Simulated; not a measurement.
# Cd4S4Cu4Cl4, PBE: a self-consistent calculation at fixed positions

Program: an electronic-structure code (development build), plane waves with its own PAW datasets. The cell is a known structure type with other elements put in, then strained and with its atoms displaced. It was generated, and needn't be a real material.

## Input

Lengths are in Å, energies in eV and positions fractional. Keys for the starting density, mixing and convergence are left out.

```yaml
crystal:
  lattice:
    - [6.769861, -0.005013, -0.078057]
    - [-0.009208, 12.038224, -0.278394]
    - [-0.0478, -0.09281, 4.074799]
  atoms:
    - { symbol: Cd, position: [0.122912, 0.259126, 0.017189] }
    - { symbol: Cd, position: [0.894639, 0.748974, 0.006653] }
    - { symbol: Cd, position: [0.589796, 0.235643, 0.000505] }
    - { symbol: Cd, position: [0.378506, 0.767778, 0.988436] }
    - { symbol: S, position: [0.353617, 0.116319, 0.001481] }
    - { symbol: S, position: [0.651892, 0.898024, 0.98553] }
    - { symbol: S, position: [0.843335, 0.382914, 0.022906] }
    - { symbol: S, position: [0.173379, 0.606708, 0.024182] }
    - { symbol: Cu, position: [0.260974, 0.053832, 0.531385] }
    - { symbol: Cu, position: [0.756654, 0.941107, 0.50065] }
    - { symbol: Cu, position: [0.737483, 0.456045, 0.513329] }
    - { symbol: Cu, position: [0.253215, 0.549356, 0.505737] }
    - { symbol: Cl, position: [0.340749, 0.375419, 0.524186] }
    - { symbol: Cl, position: [0.626546, 0.624488, 0.523374] }
    - { symbol: Cl, position: [0.844211, 0.121254, 0.465055] }
    - { symbol: Cl, position: [0.154767, 0.880227, 0.532893] }
kpoints:
  mp_grid: { grid: [3, 2, 5], shift: [0.0, 0.0, 0.5] }
magnetization:
  spin_polarized: false
scf:
  occupations: { method: fermi_dirac }
  lower_state_search: "off"
hamiltonian:
  pseudopotentials: { kind: paw }
  xc: pbe
basis:
  ecutwfc: 420
```

## Result

- Free energy: -67451.8444 eV per cell, -4215.7403 eV per atom (its zero depends on the PAW datasets)
- Energy extrapolated to zero smearing: -67451.8433 eV per cell
- Valence electrons: 208
- k-points at the start of the run: 16
- Spin: not polarised

Electrons near each atom are the smooth valence density's integral over a sphere (radii in Å: Cd 1.40, S 1.32, Cu 1.40, Cl 1.28). The spheres may overlap, only waves up to 11 Å⁻¹ are summed, and the values aren't ionic charges.

| Atom | Electrons |
|---|---|
| Cd 1 | 18.79 |
| Cd 2 | 18.66 |
| Cd 3 | 18.93 |
| Cd 4 | 18.75 |
| S 5 | 5.78 |
| S 6 | 5.51 |
| S 7 | 5.43 |
| S 8 | 5.48 |
| Cu 9 | 18.74 |
| Cu 10 | 18.73 |
| Cu 11 | 18.61 |
| Cu 12 | 18.81 |
| Cl 13 | 6.28 |
| Cl 14 | 6.28 |
| Cl 15 | 6.24 |
| Cl 16 | 6.27 |

Long-wave Fourier components of the smooth valence density, as its integral over the cell times exp(-iG·r), in electrons:

| h k l | d, Å | Re | Im |
|---|---|---|---|
| 0 1 0 | 12.029 | 2.28 | 0.40 |
| 1 0 0 | 6.769 | -4.96 | -5.22 |
| 0 2 0 | 6.014 | -9.87 | 2.27 |
| 1 -1 0 | 5.905 | 2.23 | -2.54 |
| 1 1 0 | 5.893 | -3.64 | 4.62 |
| 1 -2 0 | 4.501 | 30.5 | 0.51 |
| 1 2 0 | 4.491 | -32.8 | 6.90 |
| 0 0 1 | 4.071 | -5.25 | 4.49 |
| 0 3 0 | 4.010 | -10.3 | 2.80 |
| 0 1 -1 | 3.911 | 5.59 | -2.98 |
| 0 1 1 | 3.803 | 0.52 | 0.00 |
| 1 0 -1 | 3.525 | -2.65 | 0.81 |
| 1 -3 0 | 3.453 | 6.78 | -0.64 |
| 1 0 1 | 3.453 | 4.44 | -7.36 |

This state isn't known to be the ground state.
